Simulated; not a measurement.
# Eu2As2Mn2F2, PBE: a self-consistent calculation at fixed positions

Program: an electronic-structure code (development build), plane waves with its own PAW datasets. The cell is disordered. It was generated, and needn't be a real material.

## Input

Lengths are in Å, energies in eV and positions fractional. Keys for the starting density, mixing and convergence are left out.

```yaml
crystal:
  lattice:
    - [5.044869, 0.103997, 0.693407]
    - [2.135936, 5.075466, -0.794952]
    - [-0.4301, 0.736624, 6.364072]
  atoms:
    - { symbol: Eu, position: [0.217899, 0.470129, 0.780985] }
    - { symbol: Eu, position: [0.980764, 0.076411, 0.085006] }
    - { symbol: As, position: [0.370665, 0.378801, 0.272593] }
    - { symbol: As, position: [0.692966, 0.047921, 0.501882] }
    - { symbol: Mn, position: [0.634287, 0.704772, 0.07173] }
    - { symbol: Mn, position: [0.315921, 0.836236, 0.461963] }
    - { symbol: F, position: [0.644745, 0.984055, 0.824435] }
    - { symbol: F, position: [0.973539, 0.144262, 0.685041] }
kpoints:
  mp_grid: { grid: [4, 4, 3], shift: [0.5, 0.0, 0.0] }
magnetization:
  spin_polarized: false
scf:
  occupations: { method: fermi_dirac }
  lower_state_search: "off"
hamiltonian:
  pseudopotentials: { kind: paw }
  xc: pbe
basis:
  ecutwfc: 420
```

## Result

- Free energy: -36643.7667 eV per cell, -4580.4708 eV per atom (its zero depends on the PAW datasets)
- Energy extrapolated to zero smearing: -36642.8385 eV per cell
- Valence electrons: 108
- k-points at the start of the run: 24
- Spin: not polarised

Electrons near each atom are the smooth valence density's integral over a sphere (radii in Å: Eu 1.40, As 1.40, Mn 1.40, F 0.96). The spheres may overlap, only waves up to 11 Å⁻¹ are summed, and the values aren't ionic charges.

| Atom | Electrons |
|---|---|
| Eu 1 | 14.72 |
| Eu 2 | 14.75 |
| As 3 | 13.95 |
| As 4 | 14.06 |
| Mn 5 | 14.04 |
| Mn 6 | 14.15 |
| F 7 | 6.67 |
| F 8 | 6.69 |

Long-wave Fourier components of the smooth valence density, as its integral over the cell times exp(-iG·r), in electrons:

| h k l | d, Å | Re | Im |
|---|---|---|---|
| 0 0 1 | 6.375 | -0.73 | -3.78 |
| 0 1 0 | 5.123 | 14.9 | -2.08 |
| 1 0 0 | 4.688 | -8.81 | -4.62 |
| 1 1 0 | 4.407 | 7.16 | 11.2 |
| 0 1 -1 | 4.197 | -13.9 | 1.66 |
| 1 0 1 | 3.976 | 9.04 | 20.7 |
| 0 1 1 | 3.817 | -8.07 | 2.66 |
| 1 1 1 | 3.647 | -14.4 | -18.4 |
| 1 0 -1 | 3.604 | 9.28 | -1.16 |
| 1 1 -1 | 3.603 | 1.10 | -2.31 |
| 0 0 2 | 3.187 | 5.06 | -5.38 |
| 1 -1 0 | 2.940 | 10.1 | 35.5 |
| 0 1 -2 | 2.832 | 26.6 | 25.3 |
| 1 -1 1 | 2.800 | 13.6 | -11.5 |

This state isn't known to be the ground state.
